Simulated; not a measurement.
# Si4Hf4, r2SCAN: a self-consistent calculation at fixed positions

Program: an electronic-structure code (development build), plane waves with its own PAW datasets. The cell is strained, with displaced atoms. It was generated, and needn't be a real material.

## Input

Lengths are in Å, energies in eV and positions fractional. Keys for the starting density, mixing and convergence are left out.

```yaml
crystal:
  lattice:
    - [7.019744, -0.024509, -0.027872]
    - [-0.013419, 3.782925, 0.013323]
    - [-0.021132, 0.018448, 5.247426]
  atoms:
    - { symbol: Si, position: [0.044034, 0.260255, 0.626733] }
    - { symbol: Si, position: [0.488451, 0.75954, 0.181995] }
    - { symbol: Si, position: [0.529945, 0.265212, 0.892865] }
    - { symbol: Si, position: [0.936824, 0.810782, 0.376547] }
    - { symbol: Hf, position: [0.178484, 0.252081, 0.082326] }
    - { symbol: Hf, position: [0.324341, 0.718246, 0.617609] }
    - { symbol: Hf, position: [0.670715, 0.265898, 0.38837] }
    - { symbol: Hf, position: [0.811873, 0.768423, 0.857075] }
kpoints:
  mp_grid: { grid: [3, 5, 4], shift: [0.5, 0.0, 0.5] }
magnetization:
  spin_polarized: false
scf:
  occupations: { method: fermi_dirac, width: 0.0215 }
  lower_state_search: "off"
hamiltonian:
  pseudopotentials: { kind: paw }
  xc: r2scan
basis:
  ecutwfc: 500
```

## Result

- Free energy: -65493.6346 eV per cell, -8186.7043 eV per atom (its zero depends on the PAW datasets)
- Energy extrapolated to zero smearing: -65493.6312 eV per cell
- Valence electrons: 120
- k-points at the start of the run: 30
- Spin: not polarised

Electrons near each atom are the smooth valence density's integral over a sphere (radii in Å: Si 1.40, Hf 1.40). The spheres may overlap, only waves up to 11 Å⁻¹ are summed, and the values aren't ionic charges.

| Atom | Electrons |
|---|---|
| Si 1 | 3.85 |
| Si 2 | 3.87 |
| Si 3 | 3.83 |
| Si 4 | 3.78 |
| Hf 5 | 23.98 |
| Hf 6 | 24.06 |
| Hf 7 | 24.24 |
| Hf 8 | 24.05 |

Long-wave Fourier components of the smooth valence density, as its integral over the cell times exp(-iG·r), in electrons:

| h k l | d, Å | Re | Im |
|---|---|---|---|
| 1 0 0 | 7.019 | -3.06 | 0.99 |
| 0 0 1 | 5.247 | -0.85 | 6.38 |
| 1 0 -1 | 4.219 | 21.4 | -7.04 |
| 1 0 1 | 4.187 | 22.6 | -1.92 |
| 0 1 0 | 3.783 | -3.39 | -0.59 |
| 2 0 0 | 3.510 | -41.7 | -2.30 |
| 1 -1 0 | 3.340 | 5.59 | 4.72 |
| 1 1 0 | 3.320 | 1.95 | 3.51 |
| 0 1 1 | 3.079 | -37.4 | -4.25 |
| 0 1 -1 | 3.058 | 46.6 | -4.14 |
| 2 0 -1 | 2.928 | 30.9 | 1.62 |
| 2 0 1 | 2.907 | -35.2 | -9.00 |
| 1 -1 -1 | 2.830 | 48.0 | -2.38 |
| 1 1 1 | 2.809 | -48.0 | -5.66 |

This state isn't known to be the ground state.
